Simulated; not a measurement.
# Cu2Sc2O4, r2SCAN: a self-consistent calculation at fixed positions

Program: an electronic-structure code (development build), plane waves with its own PAW datasets. The cell matches entry 4000156 of the Crystallography Open Database, at 0.995 times its volume per atom.

## Input

Lengths are in Å, energies in eV and positions fractional. Keys for the starting density, mixing and convergence are left out.

```yaml
crystal:
  lattice:
    - [3.20943428, 0.0, 0.0]
    - [-1.60471714, 2.77945635, 0.0]
    - [0.0, 0.0, 11.36740368]
  atoms:
    - { symbol: Cu, position: [0.3333, 0.6667, 0.25] }
    - { symbol: Cu, position: [0.6666, 0.3333, 0.75] }
    - { symbol: Sc, position: [0.0, 0.0, 0.5] }
    - { symbol: Sc, position: [0.0, 0.0, 0.0] }
    - { symbol: O, position: [0.3333, 0.6667, 0.08928] }
    - { symbol: O, position: [0.6666, 0.3333, 0.58928] }
    - { symbol: O, position: [0.3333, 0.6667, 0.41072] }
    - { symbol: O, position: [0.6667, 0.3334, 0.91072] }
kpoints:
  mp_grid: { grid: [6, 6, 2], shift: [0.0, 0.0, 0.0] }
magnetization:
  spin_polarized: false
scf:
  occupations: { method: methfessel_paxton, width: 0.2675 }
  lower_state_search: "off"
hamiltonian:
  pseudopotentials: { kind: paw }
  xc: r2scan
basis:
  ecutwfc: 500
```

## Result

- Free energy: -19828.3614 eV per cell, -2478.5452 eV per atom (its zero depends on the PAW datasets)
- Energy extrapolated to zero smearing: -19828.3614 eV per cell
- Valence electrons: 84
- k-points at the start of the run: 40
- Spin: not polarised

Electrons near each atom are the smooth valence density's integral over a sphere (radii in Å: Cu 1.40, Sc 1.40, O 0.95). The spheres may overlap, only waves up to 11 Å⁻¹ are summed, and the values aren't ionic charges.

| Atom | Electrons |
|---|---|
| Cu 1 | 19.02 |
| Cu 2 | 19.02 |
| Sc 3 | 9.97 |
| Sc 4 | 9.97 |
| O 5 | 5.82 |
| O 6 | 5.82 |
| O 7 | 5.82 |
| O 8 | 5.82 |

Long-wave Fourier components of the smooth valence density, as its integral over the cell times exp(-iG·r), in electrons:

| h k l | d, Å | Re | Im |
|---|---|---|---|
| 0 0 2 | 5.684 | -7.09 | 0.00 |
| 0 0 4 | 2.842 | 29.7 | 0.00 |
| 0 1 0 | 2.780 | -10.9 | 0.00 |
| 1 0 0 | 2.780 | -10.9 | -0.01 |
| 1 -1 0 | 2.780 | -10.9 | -0.01 |
| 0 1 1 | 2.700 | 31.7 | 0.00 |
| 0 1 -1 | 2.700 | -31.7 | 0.00 |
| 1 0 1 | 2.700 | -31.7 | -0.01 |
| 1 0 -1 | 2.700 | 31.7 | 0.01 |
| 1 -1 1 | 2.700 | 31.7 | 0.01 |
| 1 -1 -1 | 2.700 | -31.7 | -0.01 |
| 0 1 2 | 2.497 | 20.4 | 0.00 |
| 0 1 -2 | 2.497 | 20.4 | 0.00 |
| 1 0 2 | 2.497 | 20.4 | 0.01 |

This state isn't known to be the ground state.
